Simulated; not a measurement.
# YNaS2, r2SCAN: a self-consistent calculation at fixed positions

Program: an electronic-structure code (development build), plane waves with its own PAW datasets. The cell is a known structure type with other elements put in, at an estimated volume, with no exact symmetry. It was generated, and needn't be a real material.

## Input

Lengths are in Å, energies in eV and positions fractional. Keys for the starting density, mixing and convergence are left out.

```yaml
crystal:
  lattice:
    - [3.8343386, 0.00536665, -0.00142058]
    - [-1.91252149, 3.32967909, 0.00911165]
    - [-1.91799471, 1.12432609, 6.48358165]
  atoms:
    - { symbol: "Y", position: [0.482609, 0.465, 0.488186] }
    - { symbol: Na, position: [0.0152, 0.983585, 0.982232] }
    - { symbol: S, position: [0.229723, 0.721135, 0.727624] }
    - { symbol: S, position: [0.769486, 0.221563, 0.283671] }
kpoints:
  mp_grid: { grid: [6, 6, 3], shift: [0.5, 0.0, 0.5] }
magnetization:
  spin_polarized: false
scf:
  occupations: { method: fermi_dirac }
  lower_state_search: "off"
hamiltonian:
  pseudopotentials: { kind: paw }
  xc: r2scan
basis:
  ecutwfc: 500
```

## Result

- Free energy: -7168.2196 eV per cell, -1792.0549 eV per atom (its zero depends on the PAW datasets)
- Energy extrapolated to zero smearing: -7168.2196 eV per cell
- Valence electrons: 32
- k-points at the start of the run: 54
- Spin: not polarised

Electrons near each atom are the smooth valence density's integral over a sphere (radii in Å: Y 1.40, Na 1.40, S 1.32). The spheres may overlap, only waves up to 11 Å⁻¹ are summed, and the values aren't ionic charges.

| Atom | Electrons |
|---|---|
| Y 1 | 8.99 |
| Na 2 | 8.31 |
| S 3 | 5.50 |
| S 4 | 5.56 |

Long-wave Fourier components of the smooth valence density, as the integral over the cell of the density times exp(-iG·r), in electrons:

| h k l | d, Å | Re | Im |
|---|---|---|---|
| 0 0 1 | 6.480 | -2.62 | 0.35 |
| 0 1 0 | 3.282 | 1.24 | -0.56 |
| 1 0 0 | 3.281 | 1.95 | -1.28 |
| 1 -1 -1 | 3.274 | 1.26 | -1.10 |
| 0 0 2 | 3.240 | 6.60 | 2.80 |
| 0 1 1 | 3.157 | 6.17 | 2.23 |
| 1 0 -1 | 3.146 | 6.28 | -1.43 |
| 1 -1 0 | 3.138 | 6.40 | -0.92 |
| 1 0 1 | 2.748 | 15.4 | 0.80 |
| 1 -1 -2 | 2.745 | 14.9 | -4.30 |
| 0 1 -1 | 2.742 | 15.5 | 1.60 |
| 0 1 2 | 2.537 | 3.24 | 0.60 |
| 1 0 -2 | 2.526 | 2.52 | -1.72 |
| 1 -1 1 | 2.521 | 3.05 | -0.62 |

This state isn't known to be the ground state.
